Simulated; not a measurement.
# P2Ni2Eu, PBE0: a self-consistent calculation at fixed positions

Program: an electronic-structure code (development build), plane waves with its own PAW datasets. The cell matches entry 1527591 of the Crystallography Open Database, at 0.972 times its volume per atom.

## Input

Lengths are in Å, energies in eV and positions fractional. Keys for the starting density, mixing and convergence are left out.

```yaml
crystal:
  lattice:
    - [0.0, 3.901484, 0.0]
    - [3.901484, 0.0, 0.0]
    - [1.950742, 1.950742, -4.690598]
  atoms:
    - { symbol: P, position: [0.3748, 0.3748, 0.2504], spin: 0.0 }
    - { symbol: P, position: [0.6252, 0.6252, 0.7496], spin: 0.0 }
    - { symbol: Ni, position: [0.75, 0.25, 0.5], spin: -2.0 }
    - { symbol: Ni, position: [0.25, 0.75, 0.5], spin: 2.0 }
    - { symbol: Eu, position: [0.0, 0.0, 0.0], spin: -7.0 }
kpoints:
  mp_grid: { grid: [3, 3, 2], shift: [0, 0, 0] }
magnetization:
  spin_polarized: true
scf:
  occupations: { method: fermi_dirac }
hamiltonian:
  pseudopotentials: { kind: paw }
  xc: pbe0
basis:
  ecutwfc: 420
```

## Result

The hybrid ran on the mesh above. Its free energy and density were then corrected to a 5×5×4 mesh, by adding the change that a PBE run showed between the two meshes.

- Free energy: -21959.8037 eV per cell, -4391.9607 eV per atom (its zero depends on the PAW datasets)
- Valence electrons: 63
- k-points at the start of the run: 8
- Spin: collinear
- Total spin moment of the cell: about -6.7 μB

Electrons near each atom are the smooth valence density's integral over a sphere (radii in Å: P 1.39, Ni 1.38, Eu 1.40). The spheres may overlap, only waves up to 11 Å⁻¹ are summed, and the values aren't ionic charges. The spin moments are the program's own, from other spheres that don't overlap.

| Atom | Electrons | Spin moment, μB |
|---|---|---|
| P 1 | 4.96 | 0.02 |
| P 2 | 4.96 | 0.02 |
| Ni 3 | 18.23 | 0.03 |
| Ni 4 | 18.23 | 0.03 |
| Eu 5 | 14.96 | -6.68 |

Long-wave Fourier components of the smooth valence density, as its integral over the cell times exp(-iG·r), in electrons:

| h k l | d, Å | Re | Im |
|---|---|---|---|
| 0 0 1 | 4.691 | -18.8 | 0.00 |
| 0 1 0 | 3.602 | 7.81 | 0.00 |
| 0 1 1 | 3.602 | 7.80 | 0.00 |
| 1 0 0 | 3.602 | 7.81 | 0.00 |
| 1 0 1 | 3.602 | 7.80 | 0.00 |
| 1 1 1 | 2.759 | -14.5 | 0.00 |
| 1 -1 0 | 2.759 | -14.5 | 0.00 |
| 0 1 2 | 2.440 | 9.24 | 0.00 |
| 0 1 -1 | 2.440 | 9.25 | 0.00 |
| 1 0 2 | 2.440 | 9.24 | 0.00 |
| 1 0 -1 | 2.440 | 9.25 | 0.00 |
| 1 1 0 | 2.378 | 31.6 | 0.00 |
| 1 1 2 | 2.378 | 31.6 | 0.00 |
| 1 -1 1 | 2.378 | 31.6 | 0.00 |

This state isn't known to be the ground state.
